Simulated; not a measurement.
# Si8Ba2, PBEsol with spin-orbit coupling: a self-consistent calculation at fixed positions

Program: an electronic-structure code (development build), plane waves with its own PAW datasets. The cell is a known structure type with other elements put in, at an estimated volume. It was generated, and needn't be a real material.

## Input

Lengths are in Å, energies in eV and positions fractional. Keys for the starting density, mixing and convergence are left out.

```yaml
crystal:
  lattice:
    - [5.389846, 0.0, 0.0]
    - [0.0, 5.328026, 0.0]
    - [-1.187348, 0.0, 7.795787]
  atoms:
    - { symbol: Si, position: [0.7481, 0.2928, 0.7461] }
    - { symbol: Si, position: [0.2519, 0.7928, 0.7539] }
    - { symbol: Si, position: [0.2519, 0.7072, 0.2539] }
    - { symbol: Si, position: [0.7481, 0.2072, 0.2461] }
    - { symbol: Si, position: [0.6036, 0.8904, 0.4013] }
    - { symbol: Si, position: [0.3964, 0.3904, 0.0987] }
    - { symbol: Si, position: [0.3964, 0.1096, 0.5987] }
    - { symbol: Si, position: [0.6036, 0.6096, 0.9013] }
    - { symbol: Ba, position: [0.0, 0.0, 0.0] }
    - { symbol: Ba, position: [0.0, 0.5, 0.5] }
kpoints:
  mp_grid: { grid: [4, 4, 3], shift: [0.5, 0.0, 0.5] }
magnetization:
  noncollinear: true
  spin_orbit: true
scf:
  occupations: { method: fermi_dirac }
hamiltonian:
  pseudopotentials: { kind: paw_fr }
  xc: pbesol
basis:
  ecutwfc: 420
```

## Result

- Free energy: -16698.6842 eV per cell, -1669.8684 eV per atom (its zero depends on the PAW datasets)
- Energy extrapolated to zero smearing: -16698.5843 eV per cell
- Valence electrons: 52
- k-points at the start of the run: 18
- Spin: spinor wavefunctions, with every site's spin moment under 0.01 μB

Electrons near each atom are the smooth valence density's integral over a sphere (radii in Å: Si 1.40, Ba 1.40). The spheres may overlap, only waves up to 11 Å⁻¹ are summed, and the values aren't ionic charges.

| Atom | Electrons |
|---|---|
| Si 1 | 3.49 |
| Si 2 | 3.49 |
| Si 3 | 3.49 |
| Si 4 | 3.49 |
| Si 5 | 3.48 |
| Si 6 | 3.48 |
| Si 7 | 3.48 |
| Si 8 | 3.48 |
| Ba 9 | 7.66 |
| Ba 10 | 7.66 |

Long-wave Fourier components of the smooth valence density, as its integral over the cell times exp(-iG·r), in electrons:

| h k l | d, Å | Re | Im |
|---|---|---|---|
| 1 0 0 | 5.328 | 4.99 | 0.00 |
| 0 1 1 | 4.399 | 6.09 | 0.00 |
| 0 1 -1 | 4.399 | 6.09 | 0.00 |
| 0 0 2 | 3.898 | 4.90 | 0.00 |
| 1 1 0 | 3.768 | 4.16 | 0.00 |
| 1 -1 0 | 3.768 | -4.16 | 0.00 |
| 1 1 -1 | 3.543 | 8.78 | 0.00 |
| 1 -1 -1 | 3.543 | 8.78 | 0.00 |
| 1 0 -2 | 3.399 | 9.93 | 0.00 |
| 1 1 1 | 3.259 | 13.4 | 0.00 |
| 1 -1 1 | 3.259 | 13.4 | 0.00 |
| 0 1 2 | 3.146 | -3.17 | 0.00 |
| 0 1 -2 | 3.146 | 3.17 | 0.00 |
| 1 0 2 | 2.942 | 3.37 | 0.00 |

This state isn't known to be the ground state.
